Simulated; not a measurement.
# Cl8Cs2Co2, r2SCAN +U: a self-consistent calculation at fixed positions

Program: an electronic-structure code (development build), plane waves with its own PAW datasets. The cell is a known structure type with other elements put in, then strained and with its atoms displaced. It was generated, and needn't be a real material.

## Input

Lengths are in Å, energies in eV and positions fractional. Keys for the starting density, mixing and convergence are left out.

```yaml
crystal:
  lattice:
    - [0.054012, 6.029856, -0.006242]
    - [1.352588, -3.009075, 6.112129]
    - [10.12576, 0.089319, -0.026369]
  atoms:
    - { symbol: Cl, position: [0.294026, 0.027351, 0.133265] }
    - { symbol: Cl, position: [0.781037, 0.956892, 0.337357] }
    - { symbol: Cl, position: [0.676584, 0.939071, 0.847993] }
    - { symbol: Cl, position: [0.271621, 0.045744, 0.647445] }
    - { symbol: Cs, position: [0.712084, 0.492662, 0.725862] }
    - { symbol: Cs, position: [0.336469, 0.524475, 0.254259] }
    - { symbol: Cl, position: [0.118776, 0.345155, 0.92415] }
    - { symbol: Cl, position: [0.306013, 0.615802, 0.581084] }
    - { symbol: Cl, position: [0.794623, 0.599318, 0.08496] }
    - { symbol: Cl, position: [0.744034, 0.396231, 0.427482] }
    - { symbol: Co, position: [0.017023, 0.029926, 0.985156] }
    - { symbol: Co, position: [0.537315, 0.972685, 0.476384] }
kpoints:
  mp_grid: { grid: [4, 3, 2], shift: [0.0, 0.5, 0.5] }
magnetization:
  spin_polarized: false
scf:
  occupations: { method: fermi_dirac }
  lower_state_search: "off"
hamiltonian:
  pseudopotentials: { kind: paw }
  xc: r2scan
  hubbard:
    projectors: all-electron-ortho-atomic
    sites: [{ species: Co, l: d, u: 7.47, j: 0.99 }]
basis:
  ecutwfc: 500
```

## Result

- Free energy: -30306.2758 eV per cell, -2525.5230 eV per atom (its zero depends on the PAW datasets)
- Energy extrapolated to zero smearing: -30306.1981 eV per cell
- Valence electrons: 108
- k-points at the start of the run: 12
- Spin: not polarised

Electrons near each atom are the smooth valence density's integral over a sphere (radii in Å: Cl 1.28, Cs 1.40, Co 1.39). The spheres may overlap, only waves up to 11 Å⁻¹ are summed, and the values aren't ionic charges.

| Atom | Electrons |
|---|---|
| Cl 1 | 6.19 |
| Cl 2 | 6.26 |
| Cl 3 | 6.13 |
| Cl 4 | 6.11 |
| Cs 5 | 6.70 |
| Cs 6 | 6.70 |
| Cl 7 | 6.35 |
| Cl 8 | 6.21 |
| Cl 9 | 6.12 |
| Cl 10 | 6.15 |
| Co 11 | 16.45 |
| Co 12 | 16.20 |

Eigenvalues of the Hubbard occupation matrices (for one spin):

- Co 11 3d: 0.22 0.45 0.99 1.00 1.00
- Co 12 3d: 0.25 0.42 0.99 1.00 1.00

Long-wave Fourier components of the smooth valence density, as its integral over the cell times exp(-iG·r), in electrons:

| h k l | d, Å | Re | Im |
|---|---|---|---|
| 0 0 1 | 9.882 | -0.64 | -0.85 |
| 0 1 0 | 6.113 | 22.4 | 0.49 |
| 0 1 1 | 5.793 | 5.49 | -6.09 |
| 1 -1 0 | 5.412 | 4.39 | 7.03 |
| 1 0 0 | 5.403 | -4.59 | 4.21 |
| 1 0 1 | 4.982 | 33.6 | -2.09 |
| 0 0 2 | 4.941 | 23.0 | 4.15 |
| 1 -1 -1 | 4.916 | 30.2 | -4.53 |
| 0 1 -1 | 4.756 | 0.48 | -5.81 |
| 1 -1 1 | 4.593 | 33.3 | -2.88 |
| 1 0 -1 | 4.532 | 31.5 | -7.73 |
| 0 1 2 | 4.331 | 29.0 | 5.63 |
| 1 0 2 | 3.869 | -11.1 | 2.79 |
| 1 -1 -2 | 3.804 | 17.8 | 6.69 |

A later search on this cell and these settings reached a state 8.4 meV per atom lower, so the state above isn't the ground state.
